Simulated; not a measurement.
# SI, PBE: a self-consistent calculation at fixed positions

Program: an electronic-structure code (development build), plane waves with its own PAW datasets. The system is an isolated atom, molecule or cluster in a periodic box.

## Input

Lengths are in Å, energies in eV and positions fractional. Keys for the starting density, mixing and convergence are left out.

```yaml
crystal:
  lattice:
    - [9.794064, 0.0, 0.0]
    - [0.0, 9.324923, 0.0]
    - [0.0, 0.0, 7.541069]
  atoms:
    - { symbol: S, position: [0.026766, 0.6156, 0.754786] }
    - { symbol: I, position: [0.316482, 0.754438, 0.897851] }
kpoints:
  mp_grid: { grid: [1, 1, 1], shift: [0.0, 0.0, 0.0] }
magnetization:
  spin_polarized: false
scf:
  occupations: { method: fermi_dirac }
  lower_state_search: "off"
hamiltonian:
  pseudopotentials: { kind: paw }
  xc: pbe
basis:
  ecutwfc: 420
```

## Result

- Free energy: -8411.2203 eV per cell, -4205.6102 eV per atom (its zero depends on the PAW datasets)
- Energy extrapolated to zero smearing: -8411.0797 eV per cell
- Valence electrons: 23
- k-points at the start of the run: 1
- Spin: not polarised

Electrons near each atom are the smooth valence density's integral over a sphere (radii in Å: S 1.32, I 1.40). The spheres may overlap, only waves up to 11 Å⁻¹ are summed, and the values aren't ionic charges.

| Atom | Electrons |
|---|---|
| S 1 | 4.69 |
| I 2 | 14.85 |

Long-wave Fourier components of the smooth valence density, as its integral over the cell times exp(-iG·r), in electrons:

| h k l | d, Å | Re | Im |
|---|---|---|---|
| 1 0 0 | 9.794 | -0.99 | -15.6 |
| 0 1 0 | 9.325 | -3.66 | 19.5 |
| 0 0 1 | 7.541 | 12.5 | 14.4 |
| 1 1 0 | 6.753 | 10.5 | -2.46 |
| 1 -1 0 | 6.753 | -18.1 | 3.04 |
| 1 0 1 | 5.975 | 4.29 | -9.50 |
| 1 0 -1 | 5.975 | -13.3 | -11.8 |
| 0 1 1 | 5.864 | -11.6 | 8.37 |
| 0 1 -1 | 5.864 | 12.0 | 14.9 |
| 1 1 1 | 5.031 | 9.97 | 0.12 |
| 1 1 -1 | 5.031 | 9.71 | -9.32 |
| 1 -1 1 | 5.031 | -11.1 | -7.21 |
| 1 -1 -1 | 5.031 | -9.40 | 15.3 |
| 2 0 0 | 4.897 | -5.11 | 8.62 |

This state isn't known to be the ground state.
